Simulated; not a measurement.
# LaO5Ba2Nb, a composed functional: a self-consistent calculation at fixed positions

Program: an electronic-structure code (development build), plane waves with its own PAW datasets. The cell is a crystal's, with a point defect. It was generated, and needn't be a real material.

## Input

Lengths are in Å, energies in eV and positions fractional. Keys for the starting density, mixing and convergence are left out.

```yaml
crystal:
  lattice:
    - [0.050995, 4.203159, 4.243172]
    - [4.294577, -0.055349, 4.349517]
    - [4.186117, 4.201043, 0.053111]
  atoms:
    - { symbol: La, position: [0.000329, 0.986389, 0.999124] }
    - { symbol: O, position: [0.751672, 0.274491, 0.251438] }
    - { symbol: O, position: [0.25313, 0.741214, 0.740191] }
    - { symbol: O, position: [0.738876, 0.259192, 0.711098] }
    - { symbol: O, position: [0.271702, 0.269558, 0.710541] }
    - { symbol: O, position: [0.718323, 0.752226, 0.273254] }
    - { symbol: Ba, position: [0.262167, 0.222539, 0.243835] }
    - { symbol: Ba, position: [0.731928, 0.77134, 0.725145] }
    - { symbol: Nb, position: [0.508859, 0.495083, 0.489451] }
kpoints:
  mp_grid: { grid: [4, 4, 4], shift: [0.0, 0.5, 0.0] }
magnetization:
  spin_polarized: false
scf:
  occupations: { method: fermi_dirac, width: 0.0162 }
  lower_state_search: "off"
hamiltonian:
  pseudopotentials: { kind: paw }
  xc: { exchange: r2scan, correlation: pbe }
total_charge: 1
basis:
  ecutwfc: 500
```

## Result

- Free energy: -25623.0478 eV per cell, -2847.0053 eV per atom (its zero depends on the PAW datasets)
- Energy extrapolated to zero smearing: -25623.0475 eV per cell
- Valence electrons: 73
- k-points at the start of the run: 32
- Spin: not polarised

Electrons near each atom are the smooth valence density's integral over a sphere (radii in Å: La 1.40, O 0.95, Ba 1.40, Nb 1.40). The spheres may overlap, only waves up to 11 Å⁻¹ are summed, and the values aren't ionic charges.

| Atom | Electrons |
|---|---|
| La 1 | 8.52 |
| O 2 | 5.77 |
| O 3 | 5.76 |
| O 4 | 5.76 |
| O 5 | 5.73 |
| O 6 | 5.78 |
| Ba 7 | 7.32 |
| Ba 8 | 7.32 |
| Nb 9 | 11.80 |

Long-wave Fourier components of the smooth valence density, as its integral over the cell times exp(-iG·r), in electrons:

| h k l | d, Å | Re | Im |
|---|---|---|---|
| 0 1 0 | 4.997 | -2.55 | -5.06 |
| 1 1 1 | 4.911 | -5.60 | 5.64 |
| 1 0 0 | 4.834 | -5.86 | 5.88 |
| 0 0 1 | 4.830 | -7.00 | 4.57 |
| 1 1 0 | 4.267 | 9.65 | -0.34 |
| 1 0 1 | 4.229 | 20.6 | -1.77 |
| 0 1 1 | 4.212 | 9.39 | 1.20 |
| 1 2 1 | 3.056 | 4.07 | 4.52 |
| 0 1 -1 | 3.022 | 13.3 | 1.33 |
| 1 -1 0 | 3.005 | 12.6 | -0.93 |
| 2 1 1 | 2.986 | 13.0 | -1.08 |
| 1 1 2 | 2.965 | 12.9 | 1.11 |
| 1 0 -1 | 2.943 | 3.92 | -1.60 |
| 1 2 0 | 2.607 | -3.13 | -3.68 |

This state isn't known to be the ground state.
